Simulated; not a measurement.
# Mn12Pr, r2SCAN: a self-consistent calculation at fixed positions

Program: an electronic-structure code (development build), plane waves with its own PAW datasets. The cell is a known structure type with other elements put in, then strained and with its atoms displaced. It was generated, and needn't be a real material.

## Input

Lengths are in Å, energies in eV and positions fractional. Keys for the starting density, mixing and convergence are left out.

```yaml
crystal:
  lattice:
    - [-0.054923, -0.053374, 4.949849]
    - [4.307238, -4.434114, 2.473531]
    - [4.466319, 4.538272, -2.572414]
  atoms:
    - { symbol: Mn, position: [0.987732, 0.359775, 0.303835] }
    - { symbol: Mn, position: [0.422308, 0.594623, 0.357985] }
    - { symbol: Mn, position: [0.034485, 0.61903, 0.627365] }
    - { symbol: Mn, position: [0.629164, 0.397999, 0.675588] }
    - { symbol: Mn, position: [0.507765, 0.995455, 0.507537] }
    - { symbol: Mn, position: [0.47584, 0.503958, 0.021085] }
    - { symbol: Mn, position: [0.006603, 0.996528, 0.509789] }
    - { symbol: Mn, position: [0.999653, 0.545286, 0.994882] }
    - { symbol: Mn, position: [0.460093, 0.774545, 0.763386] }
    - { symbol: Mn, position: [0.248422, 0.240045, 0.780041] }
    - { symbol: Mn, position: [0.489203, 0.212292, 0.185155] }
    - { symbol: Mn, position: [0.684761, 0.792281, 0.220588] }
    - { symbol: Pr, position: [0.984662, 0.985042, 0.9882] }
kpoints:
  mp_grid: { grid: [4, 3, 3], shift: [0.0, 0.5, 0.5] }
magnetization:
  spin_polarized: false
scf:
  occupations: { method: fermi_dirac }
  lower_state_search: standard
hamiltonian:
  pseudopotentials: { kind: paw }
  xc: r2scan
basis:
  ecutwfc: 500
```

## Result

- Free energy: -53782.7542 eV per cell, -4137.1349 eV per atom (its zero depends on the PAW datasets)
- Energy extrapolated to zero smearing: -53782.2722 eV per cell
- Valence electrons: 193
- k-points at the start of the run: 19
- Spin: not polarised

Electrons near each atom are the smooth valence density's integral over a sphere (radii in Å: Mn 1.40, Pr 1.40). The spheres may overlap, only waves up to 11 Å⁻¹ are summed, and the values aren't ionic charges.

| Atom | Electrons |
|---|---|
| Mn 1 | 14.39 |
| Mn 2 | 14.53 |
| Mn 3 | 14.47 |
| Mn 4 | 14.51 |
| Mn 5 | 14.53 |
| Mn 6 | 15.07 |
| Mn 7 | 14.61 |
| Mn 8 | 14.88 |
| Mn 9 | 14.70 |
| Mn 10 | 14.58 |
| Mn 11 | 14.59 |
| Mn 12 | 14.59 |
| Pr 13 | 10.41 |

Long-wave Fourier components of the smooth valence density, as its integral over the cell times exp(-iG·r), in electrons:

| h k l | d, Å | Re | Im |
|---|---|---|---|
| 0 0 1 | 6.326 | -6.76 | 0.42 |
| 0 1 0 | 6.181 | -20.3 | 3.85 |
| 0 1 -1 | 4.458 | -16.2 | -3.73 |
| 0 1 1 | 4.385 | -21.4 | -3.59 |
| 1 1 -1 | 4.366 | -9.69 | 1.55 |
| 1 0 -1 | 4.351 | -15.7 | -5.99 |
| 1 0 0 | 4.288 | -15.8 | -4.47 |
| 1 1 0 | 4.269 | -8.26 | 0.04 |
| 0 0 2 | 3.163 | -6.98 | -11.7 |
| 1 1 -2 | 3.162 | 0.27 | 15.4 |
| 1 0 -2 | 3.143 | 10.2 | -5.71 |
| 1 2 -1 | 3.094 | 7.72 | -4.90 |
| 0 2 0 | 3.091 | 13.0 | -1.42 |
| 1 -1 -1 | 3.078 | -2.38 | 0.31 |

This state isn't known to be the ground state.
